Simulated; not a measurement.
# B2Na2As4K4, r2SCAN: a self-consistent calculation at fixed positions

Program: an electronic-structure code (development build), plane waves with its own PAW datasets. The cell is a known structure type with other elements put in, then strained and with its atoms displaced. It was generated, and needn't be a real material.

## Input

Lengths are in Å, energies in eV and positions fractional. Keys for the starting density, mixing and convergence are left out.

```yaml
crystal:
  lattice:
    - [-0.026392, 5.256613, 0.001254]
    - [6.618932, -2.661438, 0.022875]
    - [-0.119075, 2.626043, -10.760281]
  atoms:
    - { symbol: B, position: [0.547842, 0.012818, 0.995758] }
    - { symbol: Na, position: [0.332445, 0.472411, 0.846967] }
    - { symbol: Na, position: [0.720478, 0.529701, 0.142009] }
    - { symbol: As, position: [0.4502, 0.341416, 0.373108] }
    - { symbol: As, position: [0.526194, 0.69975, 0.620746] }
    - { symbol: K, position: [0.014371, 0.860134, 0.82845] }
    - { symbol: K, position: [0.963469, 0.130143, 0.177476] }
    - { symbol: B, position: [0.509002, 0.523258, 0.507124] }
    - { symbol: As, position: [0.340674, 0.75191, 0.078523] }
    - { symbol: As, position: [0.66802, 0.232218, 0.901428] }
    - { symbol: K, position: [0.172728, 0.762096, 0.396891] }
    - { symbol: K, position: [0.805544, 0.225049, 0.59533] }
kpoints:
  mp_grid: { grid: [4, 3, 2], shift: [0.5, 0.0, 0.5] }
magnetization:
  spin_polarized: false
scf:
  occupations: { method: methfessel_paxton, width: 0.0239 }
  lower_state_search: "off"
hamiltonian:
  pseudopotentials: { kind: paw }
  xc: r2scan
basis:
  ecutwfc: 500
```

## Result

- Free energy: -28923.3436 eV per cell, -2410.2786 eV per atom (its zero depends on the PAW datasets)
- Energy extrapolated to zero smearing: -28923.3436 eV per cell
- Valence electrons: 120
- k-points at the start of the run: 12
- Spin: not polarised

Electrons near each atom are the smooth valence density's integral over a sphere (radii in Å: B 1.15, Na 1.40, As 1.40, K 1.40). The spheres may overlap, only waves up to 11 Å⁻¹ are summed, and the values aren't ionic charges.

| Atom | Electrons |
|---|---|
| B 1 | 2.93 |
| Na 2 | 8.23 |
| Na 3 | 8.25 |
| As 4 | 14.29 |
| As 5 | 14.54 |
| K 6 | 7.81 |
| K 7 | 7.81 |
| B 8 | 3.30 |
| As 9 | 14.19 |
| As 10 | 14.37 |
| K 11 | 7.81 |
| K 12 | 7.81 |

Long-wave Fourier components of the smooth valence density, as its integral over the cell times exp(-iG·r), in electrons:

| h k l | d, Å | Re | Im |
|---|---|---|---|
| 0 0 1 | 10.761 | 8.30 | 1.20 |
| 0 1 0 | 6.605 | -14.4 | 2.33 |
| 0 1 -1 | 5.663 | 9.71 | -3.01 |
| 0 1 1 | 5.596 | 6.01 | 2.43 |
| 0 0 2 | 5.380 | 8.57 | 1.69 |
| 1 -1 1 | 4.783 | -29.1 | -3.81 |
| 1 -1 0 | 4.774 | -3.55 | 4.42 |
| 1 0 0 | 4.753 | -28.6 | 1.45 |
| 1 0 1 | 4.742 | -4.69 | -0.91 |
| 0 1 -2 | 4.199 | -26.2 | 5.12 |
| 0 1 2 | 4.144 | 26.4 | 1.77 |
| 1 -1 2 | 4.055 | 12.0 | 6.23 |
| 1 -1 -1 | 4.038 | -4.51 | 0.80 |
| 1 0 -1 | 4.038 | 13.6 | 4.91 |

This state isn't known to be the ground state.
